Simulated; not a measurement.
# Zn8Sb8, PBE: a self-consistent calculation at fixed positions

Program: an electronic-structure code (development build), plane waves with its own PAW datasets. The cell is disordered. It was generated, and needn't be a real material.

## Input

Lengths are in Å, energies in eV and positions fractional. Keys for the starting density, mixing and convergence are left out.

```yaml
crystal:
  lattice:
    - [7.265173, -0.179328, 0.472577]
    - [-0.486539, 6.010576, -0.180978]
    - [0.170737, 1.042144, 9.173941]
  atoms:
    - { symbol: Zn, position: [0.922304, 0.122706, 0.923559] }
    - { symbol: Zn, position: [0.716328, 0.941109, 0.488628] }
    - { symbol: Zn, position: [0.473014, 0.405978, 0.905002] }
    - { symbol: Zn, position: [0.860343, 0.197039, 0.223605] }
    - { symbol: Zn, position: [0.977413, 0.681429, 0.205255] }
    - { symbol: Zn, position: [0.614423, 0.550491, 0.325643] }
    - { symbol: Zn, position: [0.388821, 0.657303, 0.65589] }
    - { symbol: Zn, position: [0.589509, 0.871731, 0.868244] }
    - { symbol: Sb, position: [0.048547, 0.753224, 0.574957] }
    - { symbol: Sb, position: [0.397457, 0.127413, 0.637161] }
    - { symbol: Sb, position: [0.708079, 0.469183, 0.628494] }
    - { symbol: Sb, position: [0.101771, 0.585939, 0.902389] }
    - { symbol: Sb, position: [0.26484, 0.996787, 0.040563] }
    - { symbol: Sb, position: [0.368519, 0.905053, 0.34959] }
    - { symbol: Sb, position: [0.024136, 0.235686, 0.598238] }
    - { symbol: Sb, position: [0.250519, 0.36342, 0.252201] }
kpoints:
  mp_grid: { grid: [3, 3, 2], shift: [0.5, 0.0, 0.0] }
magnetization:
  spin_polarized: false
scf:
  occupations: { method: fermi_dirac }
  lower_state_search: "off"
hamiltonian:
  pseudopotentials: { kind: paw }
  xc: pbe
basis:
  ecutwfc: 420
```

## Result

- Free energy: -78422.9746 eV per cell, -4901.4359 eV per atom (its zero depends on the PAW datasets)
- Energy extrapolated to zero smearing: -78422.8604 eV per cell
- Valence electrons: 216
- k-points at the start of the run: 10
- Spin: not polarised

Electrons near each atom are the smooth valence density's integral over a sphere (radii in Å: Zn 1.40, Sb 1.40). The spheres may overlap, only waves up to 11 Å⁻¹ are summed, and the values aren't ionic charges.

| Atom | Electrons |
|---|---|
| Zn 1 | 10.97 |
| Zn 2 | 11.08 |
| Zn 3 | 11.01 |
| Zn 4 | 10.92 |
| Zn 5 | 10.99 |
| Zn 6 | 10.99 |
| Zn 7 | 11.25 |
| Zn 8 | 10.94 |
| Sb 9 | 13.11 |
| Sb 10 | 13.11 |
| Sb 11 | 13.17 |
| Sb 12 | 12.98 |
| Sb 13 | 13.03 |
| Sb 14 | 13.03 |
| Sb 15 | 13.07 |
| Sb 16 | 12.98 |

Long-wave Fourier components of the smooth valence density, as its integral over the cell times exp(-iG·r), in electrons:

| h k l | d, Å | Re | Im |
|---|---|---|---|
| 0 0 1 | 9.167 | -16.6 | 10.7 |
| 1 0 0 | 7.212 | 0.55 | -15.3 |
| 0 1 0 | 5.974 | 0.91 | 2.85 |
| 1 0 1 | 5.932 | 5.74 | -21.5 |
| 1 0 -1 | 5.436 | 10.4 | -3.45 |
| 0 1 1 | 5.226 | -0.17 | -10.1 |
| 1 -1 0 | 4.883 | -4.82 | 1.79 |
| 0 1 -1 | 4.810 | 1.83 | -4.79 |
| 0 0 2 | 4.583 | -1.94 | -7.35 |
| 1 1 0 | 4.362 | 1.43 | -10.1 |
| 1 -1 -1 | 4.333 | 2.91 | 6.72 |
| 1 -1 1 | 4.286 | -4.90 | 1.56 |
| 1 1 1 | 4.137 | 0.01 | 14.9 |
| 1 0 2 | 4.035 | 0.75 | -20.6 |

This state isn't known to be the ground state.
